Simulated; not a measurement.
# KAsF6, r2SCAN: a self-consistent calculation at fixed positions

Program: an electronic-structure code (development build), plane waves with its own PAW datasets. The cell is strained, with displaced atoms. It was generated, and needn't be a real material.

## Input

Lengths are in Å, energies in eV and positions fractional. Keys for the starting density, mixing and convergence are left out.

```yaml
crystal:
  lattice:
    - [3.585231, 2.068182, 2.36676]
    - [-3.585454, 2.074146, 2.361881]
    - [0.005054, -4.142254, 2.364247]
  atoms:
    - { symbol: K, position: [0.506819, 0.491465, 0.450753] }
    - { symbol: As, position: [0.98799, 0.037999, 0.980063] }
    - { symbol: F, position: [0.278381, 0.257593, 0.939998] }
    - { symbol: F, position: [0.901817, 0.250246, 0.263152] }
    - { symbol: F, position: [0.236125, 0.907762, 0.238277] }
    - { symbol: F, position: [0.785029, 0.764513, 0.100782] }
    - { symbol: F, position: [0.065762, 0.755601, 0.760916] }
    - { symbol: F, position: [0.795437, 0.086062, 0.694924] }
kpoints:
  mp_grid: { grid: [4, 4, 4], shift: [0.5, 0.5, 0.5] }
magnetization:
  spin_polarized: false
scf:
  occupations: { method: fermi_dirac }
  lower_state_search: "off"
hamiltonian:
  pseudopotentials: { kind: paw }
  xc: r2scan
basis:
  ecutwfc: 500
```

## Result

- Free energy: -11267.5216 eV per cell, -1408.4402 eV per atom (its zero depends on the PAW datasets)
- Energy extrapolated to zero smearing: -11267.5216 eV per cell
- Valence electrons: 66
- k-points at the start of the run: 32
- Spin: not polarised

Electrons near each atom are the smooth valence density's integral over a sphere (radii in Å: K 1.40, As 1.40, F 0.96). The spheres may overlap, only waves up to 11 Å⁻¹ are summed, and the values aren't ionic charges.

| Atom | Electrons |
|---|---|
| K 1 | 7.84 |
| As 2 | 18.36 |
| F 3 | 6.85 |
| F 4 | 6.82 |
| F 5 | 6.80 |
| F 6 | 6.84 |
| F 7 | 6.86 |
| F 8 | 6.91 |

Long-wave Fourier components of the smooth valence density, as the integral over the cell of the density times exp(-iG·r), in electrons:

| h k l | d, Å | Re | Im |
|---|---|---|---|
| 0 0 1 | 4.674 | 14.7 | -2.46 |
| 1 0 0 | 4.673 | 18.8 | 1.90 |
| 0 1 0 | 4.672 | 16.2 | -2.78 |
| 0 1 -1 | 3.589 | 14.4 | -3.34 |
| 1 -1 0 | 3.585 | 17.7 | 0.87 |
| 1 0 -1 | 3.584 | 15.5 | -6.61 |
| 1 0 1 | 3.082 | 14.3 | 0.52 |
| 1 1 0 | 3.080 | 17.3 | 1.26 |
| 0 1 1 | 3.078 | 13.4 | 1.68 |
| 1 -1 1 | 2.848 | 12.9 | 0.24 |
| 1 1 -1 | 2.846 | 10.5 | -0.44 |
| 1 -1 -1 | 2.842 | 14.7 | -1.46 |
| 1 1 1 | 2.364 | -18.5 | 0.52 |
| 0 0 2 | 2.337 | -1.62 | 0.71 |

This state isn't known to be the ground state.
